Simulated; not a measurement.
# Ni3BTm, a composed functional: a self-consistent calculation at fixed positions

Program: an electronic-structure code (development build), plane waves with its own PAW datasets. The cell is a known structure type with other elements put in, then strained and with its atoms displaced. It was generated, and needn't be a real material.

## Input

Lengths are in Å, energies in eV and positions fractional. Keys for the starting density, mixing and convergence are left out.

```yaml
crystal:
  lattice:
    - [4.065442, -0.00165, -0.001349]
    - [-0.00165, 4.067025, -9.1e-05]
    - [-0.001349, -9.1e-05, 4.068503]
  atoms:
    - { symbol: Ni, position: [0.98042, 0.49096, 0.493715] }
    - { symbol: Ni, position: [0.513667, 0.023343, 0.523042] }
    - { symbol: Ni, position: [0.495464, 0.558814, 0.998385] }
    - { symbol: B, position: [0.510028, 0.508547, 0.522302] }
    - { symbol: Tm, position: [0.978943, 0.048626, 0.990728] }
kpoints:
  mp_grid: { grid: [5, 5, 5], shift: [0.5, 0.5, 0.5] }
magnetization:
  spin_polarized: false
scf:
  occupations: { method: fermi_dirac }
  lower_state_search: standard
hamiltonian:
  pseudopotentials: { kind: paw }
  xc: { exchange: r2scan, correlation: pbesol }
basis:
  ecutwfc: 500
```

## Result

- Free energy: -30640.5628 eV per cell, -6128.1126 eV per atom (its zero depends on the PAW datasets)
- Energy extrapolated to zero smearing: -30640.3474 eV per cell
- Valence electrons: 80
- k-points at the start of the run: 63
- Spin: not polarised

Electrons near each atom are the smooth valence density's integral over a sphere (radii in Å: Ni 1.38, B 1.15, Tm 1.40). The spheres may overlap, only waves up to 11 Å⁻¹ are summed, and the values aren't ionic charges.

| Atom | Electrons |
|---|---|
| Ni 1 | 17.84 |
| Ni 2 | 17.81 |
| Ni 3 | 17.75 |
| B 4 | 3.15 |
| Tm 5 | 20.88 |

Long-wave Fourier components of the smooth valence density, as its integral over the cell times exp(-iG·r), in electrons:

| h k l | d, Å | Re | Im |
|---|---|---|---|
| 0 0 1 | 4.069 | 1.06 | 3.13 |
| 0 1 0 | 4.067 | 0.96 | -2.97 |
| 1 0 0 | 4.065 | 0.69 | 5.33 |
| 1 0 -1 | 2.877 | 3.26 | 0.66 |
| 1 -1 0 | 2.876 | 0.83 | 9.99 |
| 0 1 -1 | 2.876 | 3.23 | -0.10 |
| 0 1 1 | 2.876 | 4.15 | 5.85 |
| 1 0 1 | 2.875 | 2.80 | -3.15 |
| 1 1 0 | 2.874 | 2.85 | -6.61 |
| 1 -1 -1 | 2.349 | 46.0 | 12.1 |
| 1 -1 1 | 2.348 | 45.4 | 11.5 |
| 1 1 -1 | 2.348 | 46.8 | -6.54 |
| 1 1 1 | 2.347 | 46.2 | -6.93 |
| 0 0 2 | 2.034 | 43.6 | -0.75 |

This state isn't known to be the ground state.
